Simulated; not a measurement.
# Au3In2Nd3, PBE: a self-consistent calculation at fixed positions

Program: an electronic-structure code (development build), plane waves with its own PAW datasets. The cell is a crystal's, with a point defect. It was generated, and needn't be a real material.

## Input

Lengths are in Å, energies in eV and positions fractional. Keys for the starting density, mixing and convergence are left out.

```yaml
crystal:
  lattice:
    - [3.99818, 6.703943, 0.194257]
    - [-3.863036, 6.625918, -0.076765]
    - [0.144798, 0.036241, 4.05456]
  atoms:
    - { symbol: Au, position: [0.987457, 0.980112, 0.478008] }
    - { symbol: Au, position: [0.305072, 0.340098, 0.001409] }
    - { symbol: Au, position: [0.671543, 0.652654, 0.993816] }
    - { symbol: In, position: [0.258445, 0.748634, 0.007787] }
    - { symbol: In, position: [0.018539, 0.226191, 0.927547] }
    - { symbol: Nd, position: [0.54951, 0.40425, 0.496312] }
    - { symbol: Nd, position: [0.408374, 0.005065, 0.579598] }
    - { symbol: Nd, position: [0.973201, 0.594253, 0.53809] }
kpoints:
  mp_grid: { grid: [3, 3, 5], shift: [0.5, 0.0, 0.5] }
magnetization:
  spin_polarized: false
scf:
  occupations: { method: fermi_dirac, width: 0.0768 }
  lower_state_search: "off"
hamiltonian:
  pseudopotentials: { kind: paw }
  xc: pbe
basis:
  ecutwfc: 420
```

## Result

- Free energy: -72635.1181 eV per cell, -9079.3898 eV per atom (its zero depends on the PAW datasets)
- Energy extrapolated to zero smearing: -72634.4740 eV per cell
- Valence electrons: 125
- k-points at the start of the run: 23
- Spin: not polarised

Electrons near each atom are the smooth valence density's integral over a sphere (radii in Å: Au 1.40, In 1.40, Nd 1.40). The spheres may overlap, only waves up to 11 Å⁻¹ are summed, and the values aren't ionic charges.

| Atom | Electrons |
|---|---|
| Au 1 | 17.87 |
| Au 2 | 18.00 |
| Au 3 | 17.91 |
| In 4 | 11.57 |
| In 5 | 11.58 |
| Nd 6 | 11.52 |
| Nd 7 | 11.56 |
| Nd 8 | 11.56 |

Long-wave Fourier components of the smooth valence density, as its integral over the cell times exp(-iG·r), in electrons:

| h k l | d, Å | Re | Im |
|---|---|---|---|
| 1 0 0 | 6.818 | 4.54 | -13.3 |
| 0 1 0 | 6.705 | -8.03 | 1.38 |
| 1 1 0 | 6.663 | 0.94 | -8.09 |
| 0 0 1 | 4.047 | 7.24 | 8.34 |
| 1 -1 0 | 3.923 | 27.4 | -7.39 |
| 2 1 0 | 3.898 | 26.3 | 0.42 |
| 1 2 0 | 3.834 | 24.3 | -2.51 |
| 1 0 1 | 3.591 | -9.67 | -10.7 |
| 0 1 -1 | 3.546 | -23.7 | -1.48 |
| 1 1 1 | 3.485 | -6.87 | -21.0 |
| 1 1 -1 | 3.433 | -18.6 | -6.39 |
| 2 0 0 | 3.409 | 11.7 | 3.60 |
| 0 1 1 | 3.389 | -17.4 | 0.17 |
| 1 0 -1 | 3.379 | -12.2 | -11.3 |

This state isn't known to be the ground state.
